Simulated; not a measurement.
# Ba2O6NH3, a composed functional: a self-consistent calculation at fixed positions

Program: an electronic-structure code (development build), plane waves with its own PAW datasets. The cell is a slab in vacuum. It was generated, and needn't be a real material.

## Input

Lengths are in Å, energies in eV and positions fractional. Keys for the starting density, mixing and convergence are left out.

```yaml
crystal:
  lattice:
    - [11.871955, 0.0, 0.0]
    - [0.013485, 3.79752, 0.0]
    - [0.0, 0.0, 12.165532]
  atoms:
    - { symbol: Ba, position: [0.649233, 0.008146, 0.176871] }
    - { symbol: Ba, position: [0.981774, 0.012818, 0.175337] }
    - { symbol: O, position: [0.398698, 0.015315, 0.225563] }
    - { symbol: O, position: [0.227057, 0.00368, 0.230673] }
    - { symbol: O, position: [0.307998, 0.993111, 0.082696] }
    - { symbol: "N", position: [0.317166, 0.992273, 0.173229] }
    - { symbol: O, position: [0.811769, 0.514804, 0.156023] }
    - { symbol: O, position: [0.092955, 0.489794, 0.053355] }
    - { symbol: O, position: [0.543561, 0.497091, 0.045694] }
    - { symbol: H, position: [0.820514, 0.466698, 0.061782] }
    - { symbol: H, position: [0.157682, 0.50198, 0.08713] }
    - { symbol: H, position: [0.47023, 0.511241, 0.08511] }
kpoints:
  mp_grid: { grid: [2, 5, 1], shift: [0.0, 0.0, 0.0] }
magnetization:
  spin_polarized: false
scf:
  occupations: { method: fermi_dirac, width: 0.0176 }
  lower_state_search: "off"
hamiltonian:
  pseudopotentials: { kind: paw }
  xc: { exchange: { rpw86: 0.62, pbe: 0.38 }, correlation: pbe }
basis:
  ecutwfc: 420
```

## Result

- Free energy: -15825.8903 eV per cell, -1318.8242 eV per atom (its zero depends on the PAW datasets)
- Energy extrapolated to zero smearing: -15825.8903 eV per cell
- Valence electrons: 64
- k-points at the start of the run: 6
- Spin: not polarised

Electrons near each atom are the smooth valence density's integral over a sphere (radii in Å: Ba 1.40, O 0.95, N 1.02, H 0.66). The spheres may overlap, only waves up to 11 Å⁻¹ are summed, and the values aren't ionic charges.

| Atom | Electrons |
|---|---|
| Ba 1 | 7.34 |
| Ba 2 | 7.34 |
| O 3 | 6.22 |
| O 4 | 5.97 |
| O 5 | 6.34 |
| N 6 | 7.69 |
| O 7 | 5.66 |
| O 8 | 5.84 |
| O 9 | 5.70 |
| H 10 | 0.69 |
| H 11 | 1.34 |
| H 12 | 0.99 |

Long-wave Fourier components of the smooth valence density, as its integral over the cell times exp(-iG·r), in electrons:

| h k l | d, Å | Re | Im |
|---|---|---|---|
| 0 0 1 | 12.165 | 34.6 | -45.0 |
| 1 0 0 | 11.872 | -3.03 | -7.72 |
| 1 0 1 | 8.497 | -6.37 | -1.32 |
| 1 0 -1 | 8.497 | 3.79 | -4.74 |
| 0 0 2 | 6.083 | -10.6 | -37.1 |
| 2 0 0 | 5.936 | -2.84 | 1.13 |
| 1 0 2 | 5.413 | -0.79 | 0.98 |
| 1 0 -2 | 5.413 | 1.13 | 1.14 |
| 2 0 1 | 5.335 | 6.15 | 2.78 |
| 2 0 -1 | 5.335 | -3.02 | -8.11 |
| 2 0 2 | 4.248 | 9.64 | -5.72 |
| 2 0 -2 | 4.248 | 5.78 | -10.9 |
| 0 0 3 | 4.055 | -16.9 | -4.60 |
| 3 0 0 | 3.957 | 5.75 | 2.55 |

This state isn't known to be the ground state.
